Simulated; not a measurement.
# Ti2CaSe2, PBE: a self-consistent calculation at fixed positions

Program: an electronic-structure code (development build), plane waves with its own PAW datasets. The cell is a known structure type with other elements put in, at an estimated volume. It was generated, and needn't be a real material.

## Input

Lengths are in Å, energies in eV and positions fractional. Keys for the starting density, mixing and convergence are left out.

```yaml
crystal:
  lattice:
    - [2.032036, 3.519589, 0.0]
    - [-2.032036, 3.519589, 0.0]
    - [0.0, 0.0, 6.728412]
  atoms:
    - { symbol: Ti, position: [0.3333, 0.3334, 0.37649], spin: 1, spin_axis: [0.78485, 0.34706, 0.51337] }
    - { symbol: Ti, position: [0.6667, 0.6666, 0.62351], spin: 1, spin_axis: [0.751, -0.29282, 0.59182] }
    - { symbol: Ca, position: [0.0, 0.0, 0.0] }
    - { symbol: Se, position: [0.3333, 0.3334, 0.7463] }
    - { symbol: Se, position: [0.6667, 0.6666, 0.2537] }
kpoints:
  mp_grid: { grid: [5, 5, 3], shift: [0.0, 0.0, 0.5] }
magnetization:
  noncollinear: true
  spin_orbit: false
scf:
  occupations: { method: methfessel_paxton, width: 0.1415 }
hamiltonian:
  pseudopotentials: { kind: paw }
  xc: pbe
basis:
  ecutwfc: 420
```

## Result

- Free energy: -17758.9861 eV per cell, -3551.7972 eV per atom (its zero depends on the PAW datasets)
- Energy extrapolated to zero smearing: -17758.9846 eV per cell
- Valence electrons: 66
- k-points at the start of the run: 24
- Spin: spinor wavefunctions, with every site's spin moment under 0.01 μB

Electrons near each atom are the smooth valence density's integral over a sphere (radii in Å: Ti 1.40, Ca 1.40, Se 1.40). The spheres may overlap, only waves up to 11 Å⁻¹ are summed, and the values aren't ionic charges.

| Atom | Electrons |
|---|---|
| Ti 1 | 11.21 |
| Ti 2 | 11.21 |
| Ca 3 | 8.58 |
| Se 4 | 15.41 |
| Se 5 | 15.41 |

Long-wave Fourier components of the smooth valence density, as its integral over the cell times exp(-iG·r), in electrons:

| h k l | d, Å | Re | Im |
|---|---|---|---|
| 0 0 1 | 6.728 | -7.35 | 0.00 |
| 0 1 0 | 3.520 | -13.9 | 0.00 |
| 1 0 0 | 3.520 | -13.8 | 0.00 |
| 1 1 0 | 3.520 | -13.8 | 0.00 |
| 0 0 2 | 3.364 | -16.7 | 0.00 |
| 0 1 1 | 3.119 | 21.6 | 0.00 |
| 0 1 -1 | 3.119 | 1.33 | 0.00 |
| 1 0 1 | 3.119 | 21.6 | 0.00 |
| 1 0 -1 | 3.119 | 1.32 | 0.00 |
| 1 1 1 | 3.119 | 1.32 | 0.00 |
| 1 1 -1 | 3.119 | 21.6 | 0.00 |
| 0 1 2 | 2.432 | 23.5 | 0.00 |
| 0 1 -2 | 2.432 | 4.09 | 0.00 |
| 1 0 2 | 2.432 | 23.5 | 0.00 |

This state isn't known to be the ground state.
